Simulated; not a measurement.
# MoCoSb6, r2SCAN: a self-consistent calculation at fixed positions

Program: an electronic-structure code (development build), plane waves with its own PAW datasets. The cell is a known structure type with other elements put in, at an estimated volume. It was generated, and needn't be a real material.

## Input

Lengths are in Å, energies in eV and positions fractional. Keys for the starting density, mixing and convergence are left out.

```yaml
crystal:
  lattice:
    - [6.487479, 0.0, 0.0]
    - [-3.24374, 5.618326, 0.0]
    - [0.0, -3.745546, 5.972801]
  atoms:
    - { symbol: Mo, position: [0.0, 0.0, 0.0] }
    - { symbol: Co, position: [0.5, 0.0, 0.5] }
    - { symbol: Sb, position: [0.236, 0.876, 0.751] }
    - { symbol: Sb, position: [0.875, 0.111, 0.751] }
    - { symbol: Sb, position: [0.64, 0.515, 0.751] }
    - { symbol: Sb, position: [0.764, 0.124, 0.249] }
    - { symbol: Sb, position: [0.125, 0.889, 0.249] }
    - { symbol: Sb, position: [0.36, 0.485, 0.249] }
kpoints:
  mp_grid: { grid: [4, 4, 3], shift: [0.0, 0.5, 0.5] }
magnetization:
  spin_polarized: false
scf:
  occupations: { method: fermi_dirac }
  lower_state_search: "off"
hamiltonian:
  pseudopotentials: { kind: paw }
  xc: r2scan
basis:
  ecutwfc: 500
```

## Result

- Free energy: -49088.3578 eV per cell, -6136.0447 eV per atom (its zero depends on the PAW datasets)
- Energy extrapolated to zero smearing: -49088.2602 eV per cell
- Valence electrons: 121
- k-points at the start of the run: 24
- Spin: not polarised

Electrons near each atom are the smooth valence density's integral over a sphere (radii in Å: Mo 1.40, Co 1.39, Sb 1.40). The spheres may overlap, only waves up to 11 Å⁻¹ are summed, and the values aren't ionic charges.

| Atom | Electrons |
|---|---|
| Mo 1 | 13.58 |
| Co 2 | 16.88 |
| Sb 3 | 13.13 |
| Sb 4 | 13.13 |
| Sb 5 | 13.13 |
| Sb 6 | 13.13 |
| Sb 7 | 13.13 |
| Sb 8 | 13.13 |

Long-wave Fourier components of the smooth valence density, as its integral over the cell times exp(-iG·r), in electrons:

| h k l | d, Å | Re | Im |
|---|---|---|---|
| 0 0 1 | 5.973 | -3.27 | 0.00 |
| 0 1 -1 | 5.361 | 0.04 | 0.00 |
| 1 0 0 | 5.361 | 0.03 | 0.00 |
| 1 -1 0 | 5.361 | 0.04 | 0.00 |
| 1 -1 1 | 4.760 | 37.2 | 0.00 |
| 1 0 -1 | 4.760 | 37.2 | 0.00 |
| 0 1 0 | 4.760 | 37.2 | 0.00 |
| 0 1 -2 | 3.503 | 13.2 | 0.00 |
| 1 0 1 | 3.503 | 13.2 | 0.00 |
| 1 -1 -1 | 3.503 | 13.2 | 0.00 |
| 1 -2 1 | 3.244 | -4.15 | 0.00 |
| 1 1 -1 | 3.244 | -4.15 | 0.00 |
| 2 -1 0 | 3.244 | -4.14 | 0.00 |
| 0 1 1 | 3.021 | -7.46 | 0.00 |

This state isn't known to be the ground state.
